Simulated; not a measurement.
# Ir3K, r2SCAN: a self-consistent calculation at fixed positions

Program: an electronic-structure code (development build), plane waves with its own PAW datasets. The cell is a known structure type with other elements put in, at an estimated volume. It was generated, and needn't be a real material.

## Input

Lengths are in Å, energies in eV and positions fractional. Keys for the starting density, mixing and convergence are left out.

```yaml
crystal:
  lattice:
    - [4.278778, 0.0, 0.0]
    - [0.0, 4.278778, 0.0]
    - [0.0, 0.0, 4.278778]
  atoms:
    - { symbol: Ir, position: [0.0, 0.5, 0.5] }
    - { symbol: Ir, position: [0.5, 0.0, 0.5] }
    - { symbol: Ir, position: [0.5, 0.5, 0.0] }
    - { symbol: K, position: [0.0, 0.0, 0.0] }
kpoints:
  mp_grid: { grid: [4, 4, 4], shift: [0.5, 0.5, 0.5] }
magnetization:
  spin_polarized: false
scf:
  occupations: { method: cold, width: 0.0125 }
  lower_state_search: "off"
hamiltonian:
  pseudopotentials: { kind: paw }
  xc: r2scan
basis:
  ecutwfc: 500
```

## Result

- Free energy: -37382.7311 eV per cell, -9345.6828 eV per atom (its zero depends on the PAW datasets)
- Energy extrapolated to zero smearing: -37382.7311 eV per cell
- Valence electrons: 60
- k-points at the start of the run: 4
- Spin: not polarised

Electrons near each atom are the smooth valence density's integral over a sphere (radii in Å: Ir 1.40, K 1.40). The spheres may overlap, only waves up to 11 Å⁻¹ are summed, and the values aren't ionic charges.

| Atom | Electrons |
|---|---|
| Ir 1 | 15.58 |
| Ir 2 | 15.58 |
| Ir 3 | 15.58 |
| K 4 | 8.16 |

Long-wave Fourier components of the smooth valence density, as its integral over the cell times exp(-iG·r), in electrons:

| h k l | d, Å | Re | Im |
|---|---|---|---|
| 0 0 1 | 4.279 | -6.29 | 0.00 |
| 0 1 0 | 4.279 | -6.29 | 0.00 |
| 1 0 0 | 4.279 | -6.29 | 0.00 |
| 0 1 1 | 3.026 | -4.90 | 0.00 |
| 0 1 -1 | 3.026 | -4.90 | 0.00 |
| 1 0 1 | 3.026 | -4.90 | 0.00 |
| 1 0 -1 | 3.026 | -4.90 | 0.00 |
| 1 1 0 | 3.026 | -4.90 | 0.00 |
| 1 -1 0 | 3.026 | -4.90 | 0.00 |
| 1 1 1 | 2.470 | 27.9 | 0.00 |
| 1 1 -1 | 2.470 | 27.9 | 0.00 |
| 1 -1 1 | 2.470 | 27.9 | 0.00 |
| 1 -1 -1 | 2.470 | 27.9 | 0.00 |
| 0 0 2 | 2.139 | 22.6 | 0.00 |

This state isn't known to be the ground state.
